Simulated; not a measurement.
# FeSc3C4, PBE: a self-consistent calculation at fixed positions

Program: an electronic-structure code (development build), plane waves with its own PAW datasets. The cell matches entry 4109720 of the Crystallography Open Database, at 1.048 times its volume per atom.

## Input

Lengths are in Å, energies in eV and positions fractional. Keys for the starting density, mixing and convergence are left out.

```yaml
crystal:
  lattice:
    - [0.0, 4.451192, 0.0]
    - [3.422251, 0.0, 0.0]
    - [1.711126, 2.225596, -6.143728]
  atoms:
    - { symbol: Fe, position: [0.0, 0.5, 0.0] }
    - { symbol: Sc, position: [0.5, 0.0, 0.0] }
    - { symbol: Sc, position: [0.81111, 0.81111, 0.37778] }
    - { symbol: Sc, position: [0.18889, 0.18889, 0.62222] }
    - { symbol: C, position: [0.4598, 0.6252, 0.7496] }
    - { symbol: C, position: [0.7906, 0.6252, 0.7496] }
    - { symbol: C, position: [0.5402, 0.3748, 0.2504] }
    - { symbol: C, position: [0.2094, 0.3748, 0.2504] }
kpoints:
  mp_grid: { grid: [4, 6, 3], shift: [0.0, 0.0, 0.0] }
magnetization:
  spin_polarized: false
scf:
  occupations: { method: fermi_dirac }
  lower_state_search: "off"
hamiltonian:
  pseudopotentials: { kind: paw }
  xc: pbe
basis:
  ecutwfc: 420
```

## Result

- Free energy: -11895.1386 eV per cell, -1486.8923 eV per atom (its zero depends on the PAW datasets)
- Energy extrapolated to zero smearing: -11895.0793 eV per cell
- Valence electrons: 65
- k-points at the start of the run: 38
- Spin: not polarised

Electrons near each atom are the smooth valence density's integral over a sphere (radii in Å: Fe 1.40, Sc 1.40, C 1.06). The spheres may overlap, only waves up to 11 Å⁻¹ are summed, and the values aren't ionic charges.

| Atom | Electrons |
|---|---|
| Fe 1 | 16.05 |
| Sc 2 | 9.89 |
| Sc 3 | 9.78 |
| Sc 4 | 9.78 |
| C 5 | 4.04 |
| C 6 | 4.04 |
| C 7 | 4.04 |
| C 8 | 4.04 |

Long-wave Fourier components of the smooth valence density, as its integral over the cell times exp(-iG·r), in electrons:

| h k l | d, Å | Re | Im |
|---|---|---|---|
| 0 0 1 | 6.144 | 10.5 | 0.00 |
| 1 0 0 | 4.185 | 7.05 | 0.00 |
| 1 0 1 | 4.185 | 7.05 | 0.00 |
| 0 1 0 | 3.297 | -7.37 | 0.00 |
| 0 1 1 | 3.297 | -7.37 | 0.00 |
| 0 0 2 | 3.072 | 8.94 | 0.00 |
| 1 0 2 | 3.014 | -3.20 | 0.00 |
| 1 0 -1 | 3.014 | -3.20 | 0.00 |
| 1 1 1 | 2.713 | -0.66 | 0.00 |
| 1 -1 0 | 2.713 | -0.66 | 0.00 |
| 0 1 2 | 2.626 | -9.26 | 0.00 |
| 0 1 -1 | 2.626 | -9.26 | 0.00 |
| 1 1 0 | 2.482 | -23.0 | 0.00 |
| 1 1 2 | 2.482 | -23.0 | 0.00 |

This state isn't known to be the ground state.
